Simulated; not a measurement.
# S4Sr2Ni2, r2SCAN: a self-consistent calculation at fixed positions

Program: an electronic-structure code (development build), plane waves with its own PAW datasets. The cell is a known structure type with other elements put in, then strained and with its atoms displaced. It was generated, and needn't be a real material.

## Input

Lengths are in Å, energies in eV and positions fractional. Keys for the starting density, mixing and convergence are left out.

```yaml
crystal:
  lattice:
    - [4.272342, -0.007782, 0.009642]
    - [-0.007782, 4.2958, 0.02391]
    - [0.019355, 0.047999, 8.4437]
  atoms:
    - { symbol: S, position: [0.785928, 0.272616, 0.508961] }
    - { symbol: S, position: [0.226518, 0.755534, 0.514422] }
    - { symbol: S, position: [0.246202, 0.212746, 0.160112] }
    - { symbol: S, position: [0.777303, 0.712843, 0.845901] }
    - { symbol: Sr, position: [0.246887, 0.243384, 0.794353] }
    - { symbol: Sr, position: [0.735231, 0.814003, 0.193795] }
    - { symbol: Ni, position: [0.234274, 0.244384, 0.420679] }
    - { symbol: Ni, position: [0.786516, 0.747495, 0.573488] }
kpoints:
  mp_grid: { grid: [4, 4, 2], shift: [0.5, 0.5, 0.0] }
magnetization:
  spin_polarized: true
scf:
  occupations: { method: fermi_dirac }
hamiltonian:
  pseudopotentials: { kind: paw }
  xc: r2scan
basis:
  ecutwfc: 500
```

## Result

- Free energy: -22433.7314 eV per cell, -2804.2164 eV per atom (its zero depends on the PAW datasets)
- Energy extrapolated to zero smearing: -22433.6775 eV per cell
- Valence electrons: 80
- k-points at the start of the run: 16
- Spin: collinear
- Total spin moment of the cell: about -1.0 μB

Electrons near each atom are the smooth valence density's integral over a sphere (radii in Å: S 1.32, Sr 1.40, Ni 1.38). The spheres may overlap, only waves up to 11 Å⁻¹ are summed, and the values aren't ionic charges. The spin moments are the program's own, from other spheres that don't overlap.

| Atom | Electrons | Spin moment, μB |
|---|---|---|
| S 1 | 5.77 | -0.03 |
| S 2 | 5.84 | -0.03 |
| S 3 | 5.49 | -0.01 |
| S 4 | 5.42 | -0.05 |
| Sr 5 | 8.03 | 0.00 |
| Sr 6 | 8.06 | 0.00 |
| Ni 7 | 18.22 | -0.28 |
| Ni 8 | 18.45 | -0.46 |

Long-wave Fourier components of the smooth valence density, as its integral over the cell times exp(-iG·r), in electrons:

| h k l | d, Å | Re | Im |
|---|---|---|---|
| 0 0 1 | 8.443 | -29.8 | 0.32 |
| 0 1 0 | 4.296 | 2.70 | -0.47 |
| 1 0 0 | 4.272 | 6.91 | -0.50 |
| 0 0 2 | 4.222 | 12.0 | -1.16 |
| 0 1 1 | 3.846 | -8.31 | -3.71 |
| 1 0 1 | 3.819 | -14.0 | 2.58 |
| 0 1 -1 | 3.811 | 10.2 | 3.90 |
| 1 0 -1 | 3.805 | 3.08 | -1.41 |
| 1 -1 0 | 3.035 | 35.5 | -2.29 |
| 0 1 2 | 3.028 | 21.0 | 0.01 |
| 1 1 0 | 3.024 | -36.1 | 0.66 |
| 1 0 2 | 3.010 | 25.8 | 0.48 |
| 1 0 -2 | 2.996 | -18.5 | 2.02 |
| 0 1 -2 | 2.994 | -24.5 | 3.33 |

This state isn't known to be the ground state.
